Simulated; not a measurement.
# Sb16Nb8, r2SCAN: a self-consistent calculation at fixed positions

Program: an electronic-structure code (development build), plane waves with its own PAW datasets. The cell is strained, with displaced atoms. It was generated, and needn't be a real material.

## Input

Lengths are in Å, energies in eV and positions fractional. Keys for the starting density, mixing and convergence are left out.

```yaml
crystal:
  lattice:
    - [5.335124, 5.64435, -0.076437]
    - [5.029543, -9.120087, 0.067275]
    - [-0.892868, 1.897032, -7.258239]
  atoms:
    - { symbol: Sb, position: [0.160143, 0.074669, 0.963924] }
    - { symbol: Sb, position: [0.659971, 0.569771, 0.951263] }
    - { symbol: Sb, position: [0.912366, 0.373971, 0.999044] }
    - { symbol: Sb, position: [0.417609, 0.851844, 0.951811] }
    - { symbol: Sb, position: [0.567161, 0.158308, 0.039006] }
    - { symbol: Sb, position: [0.060565, 0.653232, 0.006436] }
    - { symbol: Sb, position: [0.32791, 0.38202, 0.019518] }
    - { symbol: Sb, position: [0.839458, 0.93345, 0.080153] }
    - { symbol: Nb, position: [0.851863, 0.484286, 0.722221] }
    - { symbol: Nb, position: [0.431905, 0.001476, 0.690139] }
    - { symbol: Nb, position: [0.172383, 0.224826, 0.673031] }
    - { symbol: Nb, position: [0.63944, 0.750601, 0.67292] }
    - { symbol: Nb, position: [0.333125, 0.264826, 0.308329] }
    - { symbol: Nb, position: [0.836391, 0.787604, 0.347848] }
    - { symbol: Nb, position: [0.588337, 0.000808, 0.331092] }
    - { symbol: Nb, position: [0.080056, 0.524688, 0.257611] }
    - { symbol: Sb, position: [0.541334, 0.233655, 0.640451] }
    - { symbol: Sb, position: [0.031742, 0.76901, 0.585617] }
    - { symbol: Sb, position: [0.806347, 0.00021, 0.644168] }
    - { symbol: Sb, position: [0.308191, 0.496762, 0.663816] }
    - { symbol: Sb, position: [0.682369, 0.468318, 0.37364] }
    - { symbol: Sb, position: [0.18808, 0.991116, 0.367854] }
    - { symbol: Sb, position: [0.923146, 0.248876, 0.39423] }
    - { symbol: Sb, position: [0.464306, 0.743772, 0.37227] }
kpoints:
  mp_grid: { grid: [3, 2, 3], shift: [0.5, 0.5, 0.0] }
magnetization:
  spin_polarized: false
scf:
  occupations: { method: gaussian, width: 0.0304 }
  lower_state_search: "off"
hamiltonian:
  pseudopotentials: { kind: paw }
  xc: r2scan
basis:
  ecutwfc: 500
```

## Result

- Free energy: -140491.8032 eV per cell, -5853.8251 eV per atom (its zero depends on the PAW datasets)
- Energy extrapolated to zero smearing: -140491.8006 eV per cell
- Valence electrons: 344
- k-points at the start of the run: 9
- Spin: not polarised

Electrons near each atom are the smooth valence density's integral over a sphere (radii in Å: Sb 1.40, Nb 1.40). The spheres may overlap, only waves up to 11 Å⁻¹ are summed, and the values aren't ionic charges.

| Atom | Electrons |
|---|---|
| Sb 1 | 13.22 |
| Sb 2 | 13.42 |
| Sb 3 | 13.46 |
| Sb 4 | 13.21 |
| Sb 5 | 13.24 |
| Sb 6 | 13.33 |
| Sb 7 | 13.26 |
| Sb 8 | 13.24 |
| Nb 9 | 11.56 |
| Nb 10 | 11.52 |
| Nb 11 | 11.30 |
| Nb 12 | 11.38 |
| Nb 13 | 11.27 |
| Nb 14 | 11.49 |
| Nb 15 | 11.37 |
| Nb 16 | 11.45 |
| Sb 17 | 13.41 |
| Sb 18 | 13.23 |
| Sb 19 | 13.35 |
| Sb 20 | 13.10 |
| Sb 21 | 13.12 |
| Sb 22 | 13.22 |
| Sb 23 | 13.08 |
| Sb 24 | 13.30 |

Long-wave Fourier components of the smooth valence density, as its integral over the cell times exp(-iG·r), in electrons:

| h k l | d, Å | Re | Im |
|---|---|---|---|
| 0 1 0 | 9.569 | 7.23 | -5.08 |
| 1 0 0 | 7.395 | -5.91 | 7.86 |
| 0 0 1 | 7.243 | -3.72 | 1.86 |
| 1 -1 0 | 6.884 | 3.70 | -10.2 |
| 0 1 -1 | 6.685 | -14.4 | -3.40 |
| 1 -1 1 | 5.629 | -7.52 | -2.21 |
| 1 0 1 | 5.245 | 5.68 | -18.7 |
| 1 1 0 | 5.177 | -35.1 | 1.92 |
| 0 1 1 | 5.158 | -11.8 | -8.40 |
| 1 0 -1 | 5.107 | 1.83 | 1.83 |
| 0 2 0 | 4.785 | 11.7 | 10.8 |
| 1 -2 0 | 4.675 | 13.5 | 7.17 |
| 0 2 -1 | 4.587 | 11.6 | -7.81 |
| 1 -2 1 | 4.535 | 4.68 | 2.01 |

This state isn't known to be the ground state.
